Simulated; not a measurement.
# Sr2F2V2P2, PBE with spin-orbit coupling: a self-consistent calculation at fixed positions

Program: an electronic-structure code (development build), plane waves with its own PAW datasets. The cell is a known structure type with other elements put in, at an estimated volume. It was generated, and needn't be a real material.

## Input

Lengths are in Å, energies in eV and positions fractional. Keys for the starting density, mixing and convergence are left out.

```yaml
crystal:
  lattice:
    - [4.029319, 0.0, 0.0]
    - [0.0, 4.029319, 0.0]
    - [0.0, 0.0, 9.006419]
  atoms:
    - { symbol: Sr, position: [0.25, 0.25, 0.3424] }
    - { symbol: Sr, position: [0.75, 0.75, 0.6576] }
    - { symbol: F, position: [0.25, 0.75, 0.5] }
    - { symbol: F, position: [0.75, 0.25, 0.5] }
    - { symbol: V, position: [0.25, 0.75, 0.0], spin: 2, spin_axis: [0.0, 0.0, 1.0] }
    - { symbol: V, position: [0.75, 0.25, 0.0], spin: -2, spin_axis: [0.0, 0.0, 1.0] }
    - { symbol: P, position: [0.75, 0.75, 0.1642] }
    - { symbol: P, position: [0.25, 0.25, 0.8358] }
kpoints:
  mp_grid: { grid: [5, 5, 2], shift: [0.0, 0.0, 0.5] }
magnetization:
  noncollinear: true
  spin_orbit: true
scf:
  occupations: { method: fermi_dirac }
hamiltonian:
  pseudopotentials: { kind: paw_fr }
  xc: pbe
basis:
  ecutwfc: 420
```

## Result

- Free energy: -16052.9770 eV per cell, -2006.6221 eV per atom (its zero depends on the PAW datasets)
- Energy extrapolated to zero smearing: -16052.9062 eV per cell
- Valence electrons: 70
- k-points at the start of the run: 9
- Spin: spinor wavefunctions
- Total spin moment of the cell: about (0.0, 0.0, 0.0) μB

Electrons near each atom are the smooth valence density's integral over a sphere (radii in Å: Sr 1.40, F 0.96, V 1.40, P 1.39). The spheres may overlap, only waves up to 11 Å⁻¹ are summed, and the values aren't ionic charges. The spin moments are the program's own, under a smooth weight round each atom that overlaps its neighbours', so an atom can show some of a neighbour's spin and they needn't add up to the total.

| Atom | Electrons | Spin moment (x, y, z), μB |
|---|---|---|
| Sr 1 | 8.07 | 0.00, 0.00, 0.00 |
| Sr 2 | 8.07 | 0.00, 0.00, 0.00 |
| F 3 | 6.73 | 0.00, 0.00, 0.00 |
| F 4 | 6.73 | 0.00, 0.00, 0.00 |
| V 5 | 12.18 | 0.00, 0.00, 0.92 |
| V 6 | 12.18 | 0.00, 0.00, -0.92 |
| P 7 | 4.67 | 0.00, 0.00, 0.00 |
| P 8 | 4.67 | 0.00, 0.00, 0.00 |

Long-wave Fourier components of the smooth valence density, as its integral over the cell times exp(-iG·r), in electrons:

| h k l | d, Å | Re | Im |
|---|---|---|---|
| 0 0 1 | 9.006 | 5.69 | 0.00 |
| 0 0 2 | 4.503 | 25.1 | 0.00 |
| 0 1 1 | 3.678 | -5.12 | 0.00 |
| 0 1 -1 | 3.678 | 5.12 | 0.00 |
| 1 0 1 | 3.678 | -5.12 | 0.00 |
| 1 0 -1 | 3.678 | 5.12 | 0.00 |
| 0 1 2 | 3.003 | 11.7 | 0.00 |
| 0 1 -2 | 3.003 | -11.7 | 0.00 |
| 1 0 2 | 3.003 | 11.7 | 0.00 |
| 1 0 -2 | 3.003 | -11.7 | 0.00 |
| 0 0 3 | 3.002 | 11.1 | 0.00 |
| 1 1 0 | 2.849 | 14.7 | 0.00 |
| 1 -1 0 | 2.849 | -14.7 | 0.00 |
| 1 1 1 | 2.716 | 8.00 | 0.00 |

This state isn't known to be the ground state.
